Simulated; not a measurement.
# CsB6, PBE: a self-consistent calculation at fixed positions

Program: an electronic-structure code (development build), plane waves with its own PAW datasets. The cell is a known structure type with other elements put in, then strained and with its atoms displaced. It was generated, and needn't be a real material.

## Input

Lengths are in Å, energies in eV and positions fractional. Keys for the starting density, mixing and convergence are left out.

```yaml
crystal:
  lattice:
    - [4.278807, -0.034478, -0.008157]
    - [-0.034478, 4.574348, -0.102321]
    - [-0.008157, -0.102321, 4.305015]
  atoms:
    - { symbol: Cs, position: [0.009032, 0.016632, 0.022106] }
    - { symbol: B, position: [0.236318, 0.563375, 0.492801] }
    - { symbol: B, position: [0.490984, 0.248454, 0.483402] }
    - { symbol: B, position: [0.778569, 0.498772, 0.543225] }
    - { symbol: B, position: [0.487, 0.770904, 0.474386] }
    - { symbol: B, position: [0.51537, 0.494642, 0.173415] }
    - { symbol: B, position: [0.532335, 0.511363, 0.772818] }
kpoints:
  mp_grid: { grid: [4, 4, 4], shift: [0.5, 0.5, 0.5] }
magnetization:
  spin_polarized: false
scf:
  occupations: { method: fermi_dirac }
  lower_state_search: "off"
hamiltonian:
  pseudopotentials: { kind: paw }
  xc: pbe
basis:
  ecutwfc: 420
```

## Result

- Free energy: -6602.3304 eV per cell, -943.1901 eV per atom (its zero depends on the PAW datasets)
- Energy extrapolated to zero smearing: -6602.2812 eV per cell
- Valence electrons: 27
- k-points at the start of the run: 32
- Spin: not polarised

Electrons near each atom are the smooth valence density's integral over a sphere (radii in Å: Cs 1.40, B 1.15). The spheres may overlap, only waves up to 11 Å⁻¹ are summed, and the values aren't ionic charges.

| Atom | Electrons |
|---|---|
| Cs 1 | 6.80 |
| B 2 | 3.54 |
| B 3 | 3.24 |
| B 4 | 3.53 |
| B 5 | 3.51 |
| B 6 | 3.20 |
| B 7 | 3.80 |

Long-wave Fourier components of the smooth valence density, as its integral over the cell times exp(-iG·r), in electrons:

| h k l | d, Å | Re | Im |
|---|---|---|---|
| 0 1 0 | 4.570 | -2.76 | 0.34 |
| 0 0 1 | 4.302 | -1.84 | -0.55 |
| 1 0 0 | 4.278 | -2.58 | 0.02 |
| 0 1 -1 | 3.207 | 5.24 | 0.12 |
| 1 -1 0 | 3.148 | 5.08 | -0.44 |
| 1 1 0 | 3.099 | 6.23 | -1.12 |
| 0 1 1 | 3.063 | 4.65 | -1.96 |
| 1 0 -1 | 3.040 | 5.34 | 0.39 |
| 1 0 1 | 3.027 | 3.94 | 0.09 |
| 1 -1 1 | 2.576 | 4.06 | 0.01 |
| 1 1 -1 | 2.557 | 1.92 | -0.16 |
| 1 -1 -1 | 2.506 | 2.83 | 0.09 |
| 1 1 1 | 2.474 | 2.63 | -0.47 |
| 0 2 0 | 2.285 | 2.63 | -0.70 |

This state isn't known to be the ground state.
